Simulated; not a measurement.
# NiNdH3, PBE: a self-consistent calculation at fixed positions

Program: an electronic-structure code (development build), plane waves with its own PAW datasets. The cell is a known structure type with other elements put in, then strained and with its atoms displaced. It was generated, and needn't be a real material.

## Input

Lengths are in Å, energies in eV and positions fractional. Keys for the starting density, mixing and convergence are left out.

```yaml
crystal:
  lattice:
    - [3.676102, 0.011301, -0.045194]
    - [0.011301, 3.713195, 0.000258]
    - [-0.045194, 0.000258, 3.621836]
  atoms:
    - { symbol: Ni, position: [0.008425, 0.991876, 0.002044] }
    - { symbol: Nd, position: [0.512924, 0.499299, 0.450318] }
    - { symbol: H, position: [0.509641, 0.028399, 0.069027] }
    - { symbol: H, position: [0.98415, 0.515037, 0.992254] }
    - { symbol: H, position: [0.014098, 0.035521, 0.541101] }
kpoints:
  mp_grid: { grid: [5, 5, 5], shift: [0.0, 0.5, 0.0] }
magnetization:
  spin_polarized: false
scf:
  occupations: { method: fermi_dirac }
  lower_state_search: "off"
hamiltonian:
  pseudopotentials: { kind: paw }
  xc: pbe
basis:
  ecutwfc: 420
```

## Result

- Free energy: -13218.7418 eV per cell, -2643.7484 eV per atom (its zero depends on the PAW datasets)
- Energy extrapolated to zero smearing: -13218.4437 eV per cell
- Valence electrons: 35
- k-points at the start of the run: 63
- Spin: not polarised

Electrons near each atom are the smooth valence density's integral over a sphere (radii in Å: Ni 1.38, Nd 1.40, H 0.66). The spheres may overlap, only waves up to 11 Å⁻¹ are summed, and the values aren't ionic charges.

| Atom | Electrons |
|---|---|
| Ni 1 | 17.83 |
| Nd 2 | 11.58 |
| H 3 | 0.67 |
| H 4 | 0.65 |
| H 5 | 0.66 |

Long-wave Fourier components of the smooth valence density, as its integral over the cell times exp(-iG·r), in electrons:

| h k l | d, Å | Re | Im |
|---|---|---|---|
| 0 1 0 | 3.713 | 7.40 | 0.48 |
| 1 0 0 | 3.675 | 7.44 | -0.06 |
| 0 0 1 | 3.621 | 7.83 | -2.81 |
| 1 1 0 | 2.620 | 17.5 | -0.48 |
| 1 0 -1 | 2.612 | 17.1 | -2.90 |
| 1 -1 0 | 2.604 | 17.3 | -1.90 |
| 0 1 1 | 2.593 | 17.0 | 2.12 |
| 0 1 -1 | 2.592 | 17.1 | -0.58 |
| 1 0 1 | 2.548 | 17.0 | 0.97 |
| 1 1 -1 | 2.140 | 6.10 | 1.49 |
| 1 -1 -1 | 2.132 | 6.19 | -0.11 |
| 1 1 1 | 2.105 | 6.13 | -0.45 |
| 1 -1 1 | 2.097 | 5.90 | -1.97 |
| 0 2 0 | 1.857 | 13.4 | 0.65 |

This state isn't known to be the ground state.
